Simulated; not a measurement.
# Mg3VGa2Sm3, PBE: a self-consistent calculation at fixed positions

Program: an electronic-structure code (development build), plane waves with its own PAW datasets. The cell is a crystal's, with a point defect. It was generated, and needn't be a real material.

## Input

Lengths are in Å, energies in eV and positions fractional. Keys for the starting density, mixing and convergence are left out.

```yaml
crystal:
  lattice:
    - [3.767771, 6.594579, 0.045332]
    - [-3.84915, 6.641564, -0.033551]
    - [0.047858, 0.004127, 4.486654]
  atoms:
    - { symbol: Mg, position: [0.24627, 0.751679, 0.506957] }
    - { symbol: Mg, position: [0.745948, 0.987622, 0.506726] }
    - { symbol: Mg, position: [0.993268, 0.2486, 0.536506] }
    - { symbol: V, position: [0.965284, 0.026163, 0.966556] }
    - { symbol: Ga, position: [0.317796, 0.306717, 0.462912] }
    - { symbol: Ga, position: [0.681736, 0.662457, 0.413595] }
    - { symbol: Sm, position: [0.577891, 0.428492, 0.968939] }
    - { symbol: Sm, position: [0.436705, 0.958775, 0.040505] }
    - { symbol: Sm, position: [0.035025, 0.570354, 0.031561] }
kpoints:
  mp_grid: { grid: [3, 3, 4], shift: [0.0, 0.5, 0.5] }
magnetization:
  spin_polarized: false
scf:
  occupations: { method: fermi_dirac }
  lower_state_search: "off"
hamiltonian:
  pseudopotentials: { kind: paw }
  xc: pbe
basis:
  ecutwfc: 420
```

## Result

- Free energy: -40969.8659 eV per cell, -4552.2073 eV per atom (its zero depends on the PAW datasets)
- Energy extrapolated to zero smearing: -40968.6144 eV per cell
- Valence electrons: 117
- k-points at the start of the run: 18
- Spin: not polarised

Electrons near each atom are the smooth valence density's integral over a sphere (radii in Å: Mg 1.40, V 1.40, Ga 1.40, Sm 1.40). The spheres may overlap, only waves up to 11 Å⁻¹ are summed, and the values aren't ionic charges.

| Atom | Electrons |
|---|---|
| Mg 1 | 8.94 |
| Mg 2 | 8.97 |
| Mg 3 | 9.01 |
| V 4 | 11.86 |
| Ga 5 | 12.02 |
| Ga 6 | 12.11 |
| Sm 7 | 13.67 |
| Sm 8 | 13.71 |
| Sm 9 | 13.68 |

Long-wave Fourier components of the smooth valence density, as its integral over the cell times exp(-iG·r), in electrons:

| h k l | d, Å | Re | Im |
|---|---|---|---|
| 0 1 0 | 6.636 | -1.07 | 1.20 |
| 1 1 0 | 6.618 | -2.81 | -1.28 |
| 1 0 0 | 6.566 | -0.73 | 1.07 |
| 0 0 1 | 4.486 | -0.05 | -6.38 |
| 1 2 0 | 3.838 | 8.58 | -4.10 |
| 1 -1 0 | 3.808 | 7.12 | 4.86 |
| 2 1 0 | 3.797 | 11.7 | 10.5 |
| 0 1 -1 | 3.747 | -5.91 | -1.44 |
| 1 0 1 | 3.737 | 0.62 | 7.10 |
| 1 1 1 | 3.717 | 6.33 | 13.0 |
| 1 1 -1 | 3.710 | 9.61 | -12.6 |
| 0 1 1 | 3.687 | 7.04 | 5.42 |
| 1 0 -1 | 3.671 | 1.16 | -4.07 |
| 0 2 0 | 3.318 | 9.28 | 0.80 |

This state isn't known to be the ground state.
